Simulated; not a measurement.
# Sm2Cs2Se6Zn2, r2SCAN: a self-consistent calculation at fixed positions

Program: an electronic-structure code (development build), plane waves with its own PAW datasets. The cell is a slab in vacuum. It was generated, and needn't be a real material.

## Input

Lengths are in Å, energies in eV and positions fractional. Keys for the starting density, mixing and convergence are left out.

```yaml
crystal:
  lattice:
    - [8.275439, 0.0, 0.0]
    - [0.486779, 11.006896, 0.0]
    - [0.0, 0.0, 20.14868281]
  atoms:
    - { symbol: Sm, position: [0.027107, 0.995289, 0.42827017] }
    - { symbol: Sm, position: [0.010233, 0.51486, 0.43375387] }
    - { symbol: Cs, position: [0.636762, 0.746487, 0.5781362] }
    - { symbol: Cs, position: [0.520111, 0.248531, 0.48868895] }
    - { symbol: Se, position: [0.293247, 0.934182, 0.50895249] }
    - { symbol: Se, position: [0.878112, 0.424776, 0.55651276] }
    - { symbol: Se, position: [0.863671, 0.072263, 0.55165752] }
    - { symbol: Se, position: [0.315929, 0.571961, 0.50601532] }
    - { symbol: Se, position: [0.903037, 0.759284, 0.44253352] }
    - { symbol: Se, position: [0.11535, 0.245335, 0.42186381] }
    - { symbol: Zn, position: [0.163083, 0.758299, 0.51855019] }
    - { symbol: Zn, position: [0.017941, 0.264367, 0.53060616] }
kpoints:
  mp_grid: { grid: [2, 2, 1], shift: [0.5, 0.5, 0.0] }
magnetization:
  spin_polarized: false
scf:
  occupations: { method: methfessel_paxton, width: 0.0407 }
hamiltonian:
  pseudopotentials: { kind: paw }
  xc: r2scan
efield:
  axis: 3
  dipole_correction: true
  amplitude: 0.229
basis:
  ecutwfc: 500
```

## Result

- Free energy: -67410.3246 eV per cell, -5617.5271 eV per atom (its zero depends on the PAW datasets)
- Energy extrapolated to zero smearing: -67410.3247 eV per cell
- Valence electrons: 170
- k-points at the start of the run: 2
- Spin: not polarised

Electrons near each atom are the smooth valence density's integral over a sphere (radii in Å: Sm 1.40, Cs 1.40, Se 1.40, Zn 1.40). The spheres may overlap, only waves up to 11 Å⁻¹ are summed, and the values aren't ionic charges.

| Atom | Electrons |
|---|---|
| Sm 1 | 13.65 |
| Sm 2 | 13.62 |
| Cs 3 | 6.68 |
| Cs 4 | 6.68 |
| Se 5 | 15.08 |
| Se 6 | 15.17 |
| Se 7 | 14.93 |
| Se 8 | 14.99 |
| Se 9 | 15.11 |
| Se 10 | 15.13 |
| Zn 11 | 11.30 |
| Zn 12 | 11.52 |

Long-wave Fourier components of the smooth valence density, as the integral over the cell of the density times exp(-iG·r), in electrons:

| h k l | d, Å | Re | Im |
|---|---|---|---|
| 0 0 1 | 20.149 | -159 | -7.04 |
| 0 1 0 | 11.007 | 1.26 | 0.92 |
| 0 0 2 | 10.074 | 129 | 10.9 |
| 0 1 1 | 9.659 | -1.42 | -2.98 |
| 0 1 -1 | 9.659 | -0.75 | -0.35 |
| 1 0 0 | 8.267 | 67.7 | -15.7 |
| 1 0 1 | 7.649 | -71.8 | 2.74 |
| 1 0 -1 | 7.649 | -51.3 | 30.1 |
| 0 1 2 | 7.431 | -0.07 | 5.78 |
| 0 1 -2 | 7.431 | 1.35 | 1.69 |
| 1 1 0 | 6.755 | 8.11 | -15.2 |
| 0 0 3 | 6.716 | -87.7 | -9.77 |
| 1 -1 0 | 6.474 | -5.65 | 12.0 |
| 1 1 1 | 6.405 | -3.11 | 21.7 |

This state isn't known to be the ground state. Spin polarisation was switched off, and a magnetic state may lie much lower.
